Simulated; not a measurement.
# CuO2Ca2Br2, PBEsol +U: a self-consistent calculation at fixed positions

Program: an electronic-structure code (development build), plane waves with its own PAW datasets. The cell is strained, with displaced atoms. It was generated, and needn't be a real material.

## Input

Lengths are in Å, energies in eV and positions fractional. Keys for the starting density, mixing and convergence are left out.

```yaml
crystal:
  lattice:
    - [0.023683, 3.916567, 0.003669]
    - [3.871702, 0.023683, -0.006306]
    - [1.961739, 1.961953, -8.525159]
  atoms:
    - { symbol: Cu, position: [0.989008, 0.998597, 0.001931], spin: 1.0 }
    - { symbol: O, position: [0.496618, 0.014793, 0.997555] }
    - { symbol: O, position: [0.991597, 0.497705, 0.000838] }
    - { symbol: Ca, position: [0.414233, 0.404051, 0.183643] }
    - { symbol: Ca, position: [0.596683, 0.588543, 0.818383] }
    - { symbol: Br, position: [0.17631, 0.173207, 0.661283] }
    - { symbol: Br, position: [0.825728, 0.824252, 0.336337] }
kpoints:
  mp_grid: { grid: [5, 5, 2], shift: [0.0, 0.5, 0.0] }
magnetization:
  spin_polarized: true
scf:
  occupations: { method: fermi_dirac }
hamiltonian:
  pseudopotentials: { kind: paw }
  xc: pbesol
  hubbard:
    projectors: atomic
    sites: [{ species: Cu, l: d, u_eff: 5.04 }]
    double_counting: amf
basis:
  ecutwfc: 420
```

## Result

- Free energy: -16779.6022 eV per cell, -2397.0860 eV per atom (its zero depends on the PAW datasets)
- Energy extrapolated to zero smearing: -16779.5900 eV per cell
- Valence electrons: 65
- k-points at the start of the run: 26
- Spin: collinear
- Total spin moment of the cell: about 0.6 μB

Electrons near each atom are the smooth valence density's integral over a sphere (radii in Å: Cu 1.40, O 0.95, Ca 1.40, Br 1.40). The spheres may overlap, only waves up to 11 Å⁻¹ are summed, and the values aren't ionic charges. The spin moments are the program's own, from other spheres that don't overlap.

| Atom | Electrons | Spin moment, μB |
|---|---|---|
| Cu 1 | 19.17 | 0.42 |
| O 2 | 5.67 | 0.04 |
| O 3 | 5.68 | 0.04 |
| Ca 4 | 8.49 | 0.00 |
| Ca 5 | 8.50 | 0.00 |
| Br 6 | 6.11 | 0.00 |
| Br 7 | 6.11 | 0.00 |

Eigenvalues of the Hubbard occupation matrices (spin up; spin down):

- Cu 1 3d: 0.93 0.99 1.00 1.00 1.00; 0.58 0.98 1.00 1.00 1.00

Long-wave Fourier components of the smooth valence density, as its integral over the cell times exp(-iG·r), in electrons:

| h k l | d, Å | Re | Im |
|---|---|---|---|
| 0 0 1 | 8.524 | 30.8 | -0.25 |
| 0 0 2 | 4.262 | 13.4 | -0.24 |
| 1 0 0 | 3.818 | 8.28 | 1.62 |
| 1 0 1 | 3.815 | 8.90 | 1.42 |
| 0 1 1 | 3.778 | 8.79 | -0.62 |
| 0 1 0 | 3.773 | 8.35 | -0.64 |
| 1 0 -1 | 3.228 | 9.96 | 1.51 |
| 1 0 2 | 3.222 | 10.0 | 0.48 |
| 0 1 2 | 3.204 | 9.97 | -0.68 |
| 0 1 -1 | 3.195 | 10.1 | -0.24 |
| 0 0 3 | 2.841 | 17.4 | -0.07 |
| 1 1 1 | 2.770 | 20.6 | 0.76 |
| 1 -1 0 | 2.737 | 20.4 | -0.48 |
| 1 1 2 | 2.635 | 7.62 | 0.54 |

This state isn't known to be the ground state.
